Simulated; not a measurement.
# Te4ZrAg2Rb2, PBE: a self-consistent calculation at fixed positions

Program: an electronic-structure code (development build), plane waves with its own PAW datasets. The cell is a crystal's, with a point defect. It was generated, and needn't be a real material.

## Input

Lengths are in Å, energies in eV and positions fractional. Keys for the starting density, mixing and convergence are left out.

```yaml
crystal:
  lattice:
    - [6.533827, 0.00863, -0.115819]
    - [3.256859, -7.205383, -0.026549]
    - [0.115997, 0.026959, -6.329171]
  atoms:
    - { symbol: Te, position: [0.006292, 0.997867, 0.016549] }
    - { symbol: Zr, position: [0.123979, 0.210599, 0.236765] }
    - { symbol: Te, position: [0.875755, 0.77547, 0.255409] }
    - { symbol: Te, position: [0.349397, 0.791479, 0.762498] }
    - { symbol: Te, position: [0.668174, 0.21177, 0.751607] }
    - { symbol: Ag, position: [0.002316, 0.98541, 0.467961] }
    - { symbol: Ag, position: [0.486841, 0.01623, 0.972712] }
    - { symbol: Rb, position: [0.507072, 0.484205, 0.280267] }
    - { symbol: Rb, position: [0.99139, 0.499635, 0.727516] }
kpoints:
  mp_grid: { grid: [3, 3, 3], shift: [0.5, 0.0, 0.0] }
magnetization:
  spin_polarized: false
scf:
  occupations: { method: fermi_dirac }
  lower_state_search: "off"
hamiltonian:
  pseudopotentials: { kind: paw }
  xc: pbe
basis:
  ecutwfc: 420
```

## Result

- Free energy: -53816.4402 eV per cell, -5979.6045 eV per atom (its zero depends on the PAW datasets)
- Energy extrapolated to zero smearing: -53816.3056 eV per cell
- Valence electrons: 132
- k-points at the start of the run: 14
- Spin: not polarised

Electrons near each atom are the smooth valence density's integral over a sphere (radii in Å: Te 1.40, Zr 1.40, Ag 1.40, Rb 1.40). The spheres may overlap, only waves up to 11 Å⁻¹ are summed, and the values aren't ionic charges.

| Atom | Electrons |
|---|---|
| Te 1 | 14.36 |
| Zr 2 | 10.13 |
| Te 3 | 14.21 |
| Te 4 | 14.19 |
| Te 5 | 14.18 |
| Ag 6 | 18.27 |
| Ag 7 | 18.14 |
| Rb 8 | 7.46 |
| Rb 9 | 7.46 |

Long-wave Fourier components of the smooth valence density, as its integral over the cell times exp(-iG·r), in electrons:

| h k l | d, Å | Re | Im |
|---|---|---|---|
| 0 1 0 | 7.210 | 46.2 | 3.35 |
| 0 0 1 | 6.326 | 13.1 | 2.14 |
| 1 0 0 | 5.954 | 15.4 | 2.22 |
| 1 1 0 | 5.943 | 19.4 | 2.78 |
| 0 1 -1 | 4.775 | 10.7 | -3.29 |
| 0 1 1 | 4.735 | 19.2 | -2.97 |
| 1 0 1 | 4.417 | -16.4 | -26.2 |
| 1 1 1 | 4.396 | -13.5 | 6.21 |
| 1 1 -1 | 4.270 | -22.5 | -11.8 |
| 1 0 -1 | 4.259 | -20.4 | 19.5 |
| 1 -1 0 | 3.876 | 5.36 | -7.83 |
| 1 2 0 | 3.866 | 13.5 | -1.21 |
| 0 2 0 | 3.605 | 13.0 | 1.07 |
| 1 -1 1 | 3.347 | -20.8 | -49.4 |

This state isn't known to be the ground state.
